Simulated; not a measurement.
# Se2Rb4, a composed functional: a self-consistent calculation at fixed positions

Program: an electronic-structure code (development build), plane waves with its own PAW datasets. The cell is strained, with displaced atoms. It was generated, and needn't be a real material.

## Input

Lengths are in Å, energies in eV and positions fractional. Keys for the starting density, mixing and convergence are left out.

```yaml
crystal:
  lattice:
    - [-3.981426, 8.352729, 3.990652]
    - [4.050705, 0.032728, 3.994474]
    - [4.079546, 4.223481, 0.003887]
  atoms:
    - { symbol: Se, position: [0.008304, 0.004044, 0.002761] }
    - { symbol: Se, position: [0.500805, 0.488649, 0.056927] }
    - { symbol: Rb, position: [0.143109, 0.412525, 0.233676] }
    - { symbol: Rb, position: [0.632154, 0.87449, 0.233202] }
    - { symbol: Rb, position: [0.384891, 0.120215, 0.759304] }
    - { symbol: Rb, position: [0.87116, 0.633165, 0.7568] }
kpoints:
  mp_grid: { grid: [1, 2, 2], shift: [0, 0, 0] }
magnetization:
  spin_polarized: false
scf:
  occupations: { method: fermi_dirac }
hamiltonian:
  pseudopotentials: { kind: paw }
  xc:
    exchange: hjs_pbesol
    correlation: pbesol
    exx: { coeff: 0.249, omega: 0.243 }
basis:
  ecutwfc: 420
```

## Result

The hybrid ran on the mesh above. Its free energy and density were then corrected to a 2×4×4 mesh, by adding the change that a PBEsol run showed between the two meshes.

- Free energy: -23817.0029 eV per cell, -3969.5005 eV per atom (its zero depends on the PAW datasets)
- Valence electrons: 68
- k-points at the start of the run: 4
- Spin: not polarised

Electrons near each atom are the smooth valence density's integral over a sphere (radii in Å: Se 1.40, Rb 1.40). The spheres may overlap, only waves up to 11 Å⁻¹ are summed, and the values aren't ionic charges.

| Atom | Electrons |
|---|---|
| Se 1 | 14.95 |
| Se 2 | 14.99 |
| Rb 3 | 7.46 |
| Rb 4 | 7.46 |
| Rb 5 | 7.47 |
| Rb 6 | 7.45 |

Long-wave Fourier components of the smooth valence density, as the integral over the cell of the density times exp(-iG·r), in electrons:

| h k l | d, Å | Re | Im |
|---|---|---|---|
| 1 0 0 | 9.359 | -0.90 | -0.60 |
| 1 0 1 | 5.035 | 0.04 | 3.93 |
| 0 1 1 | 4.912 | 1.36 | 4.76 |
| 0 1 0 | 4.835 | -0.55 | 0.20 |
| 1 1 1 | 4.731 | 27.3 | -5.48 |
| 0 0 1 | 4.725 | 28.8 | -5.07 |
| 1 -1 0 | 4.683 | 27.1 | -1.44 |
| 2 0 0 | 4.679 | 26.1 | -1.45 |
| 2 0 1 | 4.191 | 2.39 | -4.67 |
| 1 -1 -1 | 4.047 | 2.95 | 3.74 |
| 1 1 0 | 3.992 | 3.68 | 2.32 |
| 2 1 1 | 3.760 | 2.00 | 0.59 |
| 2 -1 0 | 3.746 | 0.60 | 1.36 |
| 1 0 -1 | 3.702 | 1.18 | -4.73 |

This state isn't known to be the ground state.
